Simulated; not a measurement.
# CrLi15Cl16, r2SCAN: a self-consistent calculation at fixed positions

Program: an electronic-structure code (development build), plane waves with its own PAW datasets. The cell is a crystal's, with a point defect. It was generated, and needn't be a real material.

## Input

Lengths are in Å, energies in eV and positions fractional. Keys for the starting density, mixing and convergence are left out.

```yaml
crystal:
  lattice:
    - [-5.0893807, 5.0893807, 5.0893807]
    - [5.0893807, -5.0893807, 5.0893807]
    - [5.0893807, 5.0893807, -5.0893807]
  atoms:
    - { symbol: Cr, position: [0.0, 0.0, 0.0], spin: 3.0 }
    - { symbol: Li, position: [0.0, 0.25, 0.75] }
    - { symbol: Li, position: [0.0, 0.5, 0.5] }
    - { symbol: Li, position: [0.0, 0.75, 0.25] }
    - { symbol: Li, position: [0.25, 0.0, 0.75] }
    - { symbol: Li, position: [0.25, 0.25, 0.5] }
    - { symbol: Li, position: [0.25, 0.5, 0.25] }
    - { symbol: Li, position: [0.25, 0.75, 0.0] }
    - { symbol: Li, position: [0.5, 0.0, 0.5] }
    - { symbol: Li, position: [0.5, 0.25, 0.25] }
    - { symbol: Li, position: [0.5, 0.5, 0.0] }
    - { symbol: Li, position: [0.5, 0.75, 0.75] }
    - { symbol: Li, position: [0.75, 0.0, 0.25] }
    - { symbol: Li, position: [0.75, 0.25, 0.0] }
    - { symbol: Li, position: [0.75, 0.5, 0.75] }
    - { symbol: Li, position: [0.75, 0.75, 0.5] }
    - { symbol: Cl, position: [0.5, 0.5, 0.5] }
    - { symbol: Cl, position: [0.5, 0.75, 0.25] }
    - { symbol: Cl, position: [0.5, 0.0, 0.0] }
    - { symbol: Cl, position: [0.5, 0.25, 0.75] }
    - { symbol: Cl, position: [0.75, 0.5, 0.25] }
    - { symbol: Cl, position: [0.75, 0.75, 0.0] }
    - { symbol: Cl, position: [0.75, 0.0, 0.75] }
    - { symbol: Cl, position: [0.75, 0.25, 0.5] }
    - { symbol: Cl, position: [0.0, 0.5, 0.0] }
    - { symbol: Cl, position: [0.0, 0.75, 0.75] }
    - { symbol: Cl, position: [0.0, 0.0, 0.5] }
    - { symbol: Cl, position: [0.0, 0.25, 0.25] }
    - { symbol: Cl, position: [0.25, 0.5, 0.75] }
    - { symbol: Cl, position: [0.25, 0.75, 0.5] }
    - { symbol: Cl, position: [0.25, 0.0, 0.25] }
    - { symbol: Cl, position: [0.25, 0.25, 0.0] }
kpoints:
  mp_grid: { grid: [3, 3, 3], shift: [0.0, 0.0, 0.0] }
magnetization:
  spin_polarized: true
scf:
  occupations: { method: fermi_dirac }
hamiltonian:
  pseudopotentials: { kind: paw }
  xc: r2scan
basis:
  ecutwfc: 500
total_charge: 2
```

## Result

- Free energy: -23868.3659 eV per cell, -745.8864 eV per atom (its zero depends on the PAW datasets)
- Energy extrapolated to zero smearing: -23868.3599 eV per cell
- Valence electrons: 169
- k-points at the start of the run: 4
- Spin: collinear
- Total spin moment of the cell: about 3.0 μB

Electrons near each atom are the smooth valence density's integral over a sphere (radii in Å: Cr 1.40, Li 1.40, Cl 1.28). The spheres may overlap, only waves up to 11 Å⁻¹ are summed, and the values aren't ionic charges. The spin moments are the program's own, from other spheres that don't overlap.

| Atom | Electrons | Spin moment, μB |
|---|---|---|
| Cr 1 | 12.67 | 2.98 |
| Li 2 | 2.66 | 0.00 |
| Li 3 | 2.64 | 0.00 |
| Li 4 | 2.66 | 0.00 |
| Li 5 | 2.66 | 0.00 |
| Li 6 | 2.66 | 0.00 |
| Li 7 | 2.66 | 0.00 |
| Li 8 | 2.66 | 0.00 |
| Li 9 | 2.64 | 0.00 |
| Li 10 | 2.66 | 0.00 |
| Li 11 | 2.64 | 0.00 |
| Li 12 | 2.66 | 0.00 |
| Li 13 | 2.66 | 0.00 |
| Li 14 | 2.66 | 0.00 |
| Li 15 | 2.66 | 0.00 |
| Li 16 | 2.66 | 0.00 |
| Cl 17 | 6.27 | 0.00 |
| Cl 18 | 6.27 | -0.01 |
| Cl 19 | 6.27 | 0.00 |
| Cl 20 | 6.27 | -0.01 |
| Cl 21 | 6.27 | -0.01 |
| Cl 22 | 6.24 | -0.03 |
| Cl 23 | 6.24 | -0.03 |
| Cl 24 | 6.27 | -0.01 |
| Cl 25 | 6.27 | 0.00 |
| Cl 26 | 6.24 | -0.03 |
| Cl 27 | 6.27 | 0.00 |
| Cl 28 | 6.24 | -0.03 |
| Cl 29 | 6.27 | -0.01 |
| Cl 30 | 6.27 | -0.01 |
| Cl 31 | 6.24 | -0.03 |
| Cl 32 | 6.24 | -0.03 |

Long-wave Fourier components of the smooth valence density, as its integral over the cell times exp(-iG·r), in electrons:

| h k l | d, Å | Re | Im |
|---|---|---|---|
| 1 0 -1 | 7.197 | 9.86 | 0.00 |
| 1 -1 0 | 7.197 | 9.86 | 0.00 |
| 0 0 1 | 7.197 | 9.86 | 0.00 |
| 0 1 0 | 7.197 | 9.86 | 0.00 |
| 0 1 -1 | 7.197 | 9.86 | 0.00 |
| 1 0 0 | 7.197 | 9.86 | 0.00 |
| 1 1 -1 | 5.089 | 8.98 | 0.00 |
| 1 -1 1 | 5.089 | 8.98 | 0.00 |
| 1 -1 -1 | 5.089 | 8.98 | 0.00 |
| 2 -1 -1 | 4.155 | 8.95 | 0.00 |
| 0 1 1 | 4.155 | 8.95 | 0.00 |
| 0 1 -2 | 4.155 | 8.95 | 0.00 |
| 0 2 -1 | 4.155 | 8.95 | 0.00 |
| 1 0 1 | 4.155 | 8.95 | 0.00 |

This state isn't known to be the ground state.
